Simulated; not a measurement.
# As8Sc4, r2SCAN: a self-consistent calculation at fixed positions

Program: an electronic-structure code (development build), plane waves with its own PAW datasets. The cell is a known structure type with other elements put in, at an estimated volume. It was generated, and needn't be a real material.

## Input

Lengths are in Å, energies in eV and positions fractional. Keys for the starting density, mixing and convergence are left out.

```yaml
crystal:
  lattice:
    - [-5.309797, 0.0, 0.0]
    - [2.654899, 0.0, 8.973948]
    - [2.654899, 4.750166, 0.0]
  atoms:
    - { symbol: As, position: [0.04615, 0.0923, 0.25] }
    - { symbol: As, position: [0.20385, 0.4077, 0.25] }
    - { symbol: As, position: [0.95385, 0.9077, 0.75] }
    - { symbol: As, position: [0.79615, 0.5923, 0.75] }
    - { symbol: As, position: [0.4571, 0.25, 0.9142] }
    - { symbol: As, position: [0.7929, 0.25, 0.5858] }
    - { symbol: As, position: [0.5429, 0.75, 0.0858] }
    - { symbol: As, position: [0.2071, 0.75, 0.4142] }
    - { symbol: Sc, position: [0.49898, 0.99796, 0.25] }
    - { symbol: Sc, position: [0.75102, 0.50204, 0.25] }
    - { symbol: Sc, position: [0.50102, 0.00204, 0.75] }
    - { symbol: Sc, position: [0.24898, 0.49796, 0.75] }
kpoints:
  mp_grid: { grid: [4, 2, 4], shift: [0.0, 0.5, 0.0] }
magnetization:
  spin_polarized: false
scf:
  occupations: { method: fermi_dirac, width: 0.0941 }
  lower_state_search: "off"
hamiltonian:
  pseudopotentials: { kind: paw }
  xc: r2scan
basis:
  ecutwfc: 500
```

## Result

- Free energy: -47485.0406 eV per cell, -3957.0867 eV per atom (its zero depends on the PAW datasets)
- Energy extrapolated to zero smearing: -47484.9296 eV per cell
- Valence electrons: 164
- k-points at the start of the run: 10
- Spin: not polarised

Electrons near each atom are the smooth valence density's integral over a sphere (radii in Å: As 1.40, Sc 1.40). The spheres may overlap, only waves up to 11 Å⁻¹ are summed, and the values aren't ionic charges.

| Atom | Electrons |
|---|---|
| As 1 | 13.99 |
| As 2 | 13.99 |
| As 3 | 13.99 |
| As 4 | 13.99 |
| As 5 | 14.02 |
| As 6 | 14.02 |
| As 7 | 14.02 |
| As 8 | 14.02 |
| Sc 9 | 9.82 |
| Sc 10 | 9.82 |
| Sc 11 | 9.82 |
| Sc 12 | 9.82 |

Long-wave Fourier components of the smooth valence density, as its integral over the cell times exp(-iG·r), in electrons:

| h k l | d, Å | Re | Im |
|---|---|---|---|
| 1 -1 -1 | 4.488 | 3.01 | 0.00 |
| 1 0 0 | 4.488 | -3.01 | 0.00 |
| 1 0 -1 | 4.488 | -3.01 | 0.00 |
| 1 -1 0 | 4.488 | -3.01 | 0.00 |
| 0 2 0 | 4.487 | 3.61 | 0.00 |
| 0 1 -1 | 4.198 | 1.25 | 0.00 |
| 0 1 1 | 4.198 | -1.25 | 0.00 |
| 1 1 0 | 3.664 | -1.99 | 0.00 |
| 1 1 -1 | 3.664 | 1.99 | 0.00 |
| 1 -2 0 | 3.664 | -1.99 | 0.00 |
| 1 -2 -1 | 3.664 | -1.99 | 0.00 |
| 1 2 0 | 2.838 | 23.5 | 0.00 |
| 1 2 -1 | 2.838 | 23.5 | 0.00 |
| 1 -3 0 | 2.838 | 23.5 | 0.00 |

This state isn't known to be the ground state.
